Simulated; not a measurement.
# B16N15, PBE: a self-consistent calculation at fixed positions

Program: an electronic-structure code (development build), plane waves with its own PAW datasets. The cell is a crystal's, with a point defect. It was generated, and needn't be a real material.

## Input

Lengths are in Å, energies in eV and positions fractional. Keys for the starting density, mixing and convergence are left out.

```yaml
crystal:
  lattice:
    - [-3.6206206, 3.6206206, 3.6206206]
    - [3.6206206, -3.6206206, 3.6206206]
    - [3.6206206, 3.6206206, -3.6206206]
  atoms:
    - { symbol: B, position: [0.0, 0.0, 0.0], spin: 0.25 }
    - { symbol: B, position: [0.0, 0.25, 0.75], spin: 0.25 }
    - { symbol: B, position: [0.0, 0.5, 0.5] }
    - { symbol: B, position: [0.0, 0.75, 0.25] }
    - { symbol: B, position: [0.25, 0.0, 0.75], spin: 0.25 }
    - { symbol: B, position: [0.25, 0.25, 0.5] }
    - { symbol: B, position: [0.25, 0.5, 0.25] }
    - { symbol: B, position: [0.25, 0.75, 0.0] }
    - { symbol: B, position: [0.5, 0.0, 0.5] }
    - { symbol: B, position: [0.5, 0.25, 0.25] }
    - { symbol: B, position: [0.5, 0.5, 0.0] }
    - { symbol: B, position: [0.5, 0.75, 0.75] }
    - { symbol: B, position: [0.75, 0.0, 0.25] }
    - { symbol: B, position: [0.75, 0.25, 0.0] }
    - { symbol: B, position: [0.75, 0.5, 0.75] }
    - { symbol: B, position: [0.75, 0.75, 0.5], spin: 0.25 }
    - { symbol: "N", position: [0.25, 0.25, 0.25] }
    - { symbol: "N", position: [0.25, 0.5, 0.0] }
    - { symbol: "N", position: [0.25, 0.75, 0.75] }
    - { symbol: "N", position: [0.25, 0.0, 0.5] }
    - { symbol: "N", position: [0.5, 0.25, 0.0] }
    - { symbol: "N", position: [0.5, 0.5, 0.75] }
    - { symbol: "N", position: [0.5, 0.75, 0.5] }
    - { symbol: "N", position: [0.5, 0.0, 0.25] }
    - { symbol: "N", position: [0.75, 0.25, 0.75] }
    - { symbol: "N", position: [0.75, 0.5, 0.5] }
    - { symbol: "N", position: [0.75, 0.75, 0.25] }
    - { symbol: "N", position: [0.75, 0.0, 0.0] }
    - { symbol: "N", position: [0.0, 0.25, 0.5] }
    - { symbol: "N", position: [0.0, 0.5, 0.25] }
    - { symbol: "N", position: [0.0, 0.75, 0.0] }
kpoints:
  mp_grid: { grid: [4, 4, 4], shift: [0.5, 0.5, 0.5] }
magnetization:
  spin_polarized: true
scf:
  occupations: { method: gaussian, width: 0.0279 }
hamiltonian:
  pseudopotentials: { kind: paw }
  xc: pbe
basis:
  ecutwfc: 420
total_charge: 2
```

## Result

- Free energy: -8309.0479 eV per cell, -268.0338 eV per atom (its zero depends on the PAW datasets)
- Energy extrapolated to zero smearing: -8309.0459 eV per cell
- Valence electrons: 121
- k-points at the start of the run: 6
- Spin: collinear
- Total spin moment of the cell: about 1.0 μB

Electrons near each atom are the smooth valence density's integral over a sphere (radii in Å: B 1.15, N 1.02). The spheres may overlap, only waves up to 11 Å⁻¹ are summed, and the values aren't ionic charges. The spin moments are the program's own, from other spheres that don't overlap.

| Atom | Electrons | Spin moment, μB |
|---|---|---|
| B 1 | 3.64 | 0.01 |
| B 2 | 3.64 | 0.01 |
| B 3 | 4.19 | 0.00 |
| B 4 | 4.19 | 0.00 |
| B 5 | 3.64 | 0.01 |
| B 6 | 4.19 | 0.00 |
| B 7 | 4.19 | 0.00 |
| B 8 | 4.19 | 0.00 |
| B 9 | 4.19 | 0.00 |
| B 10 | 4.19 | 0.00 |
| B 11 | 4.19 | 0.00 |
| B 12 | 4.19 | 0.00 |
| B 13 | 4.19 | 0.00 |
| B 14 | 4.19 | 0.00 |
| B 15 | 4.19 | 0.00 |
| B 16 | 3.64 | 0.01 |
| N 17 | 5.42 | 0.04 |
| N 18 | 5.42 | 0.04 |
| N 19 | 5.42 | 0.04 |
| N 20 | 5.42 | 0.04 |
| N 21 | 5.42 | 0.04 |
| N 22 | 5.43 | 0.05 |
| N 23 | 5.42 | 0.04 |
| N 24 | 5.43 | 0.05 |
| N 25 | 5.42 | 0.04 |
| N 26 | 5.42 | 0.04 |
| N 27 | 5.42 | 0.04 |
| N 28 | 5.42 | 0.04 |
| N 29 | 5.42 | 0.04 |
| N 30 | 5.43 | 0.05 |
| N 31 | 5.42 | 0.04 |

Long-wave Fourier components of the smooth valence density, as its integral over the cell times exp(-iG·r), in electrons:

| h k l | d, Å | Re | Im |
|---|---|---|---|
| 0 0 1 | 5.120 | 0.00 | -4.43 |
| 0 1 0 | 5.120 | -4.43 | 0.00 |
| 0 1 -1 | 5.120 | 0.00 | 4.43 |
| 1 0 0 | 5.120 | -4.43 | 0.00 |
| 1 0 -1 | 5.120 | 0.00 | 4.43 |
| 1 -1 0 | 5.120 | -4.43 | 0.00 |
| 1 1 -1 | 3.621 | 0.00 | 3.87 |
| 1 -1 1 | 3.621 | 0.00 | -3.87 |
| 1 -1 -1 | 3.621 | 0.00 | 3.87 |
| 0 1 1 | 2.956 | -0.07 | -3.42 |
| 0 1 -2 | 2.956 | 3.42 | -0.07 |
| 0 2 -1 | 2.956 | -0.07 | 3.42 |
| 1 0 1 | 2.956 | -0.07 | -3.42 |
| 1 0 -2 | 2.956 | 3.42 | -0.07 |

This state isn't known to be the ground state.
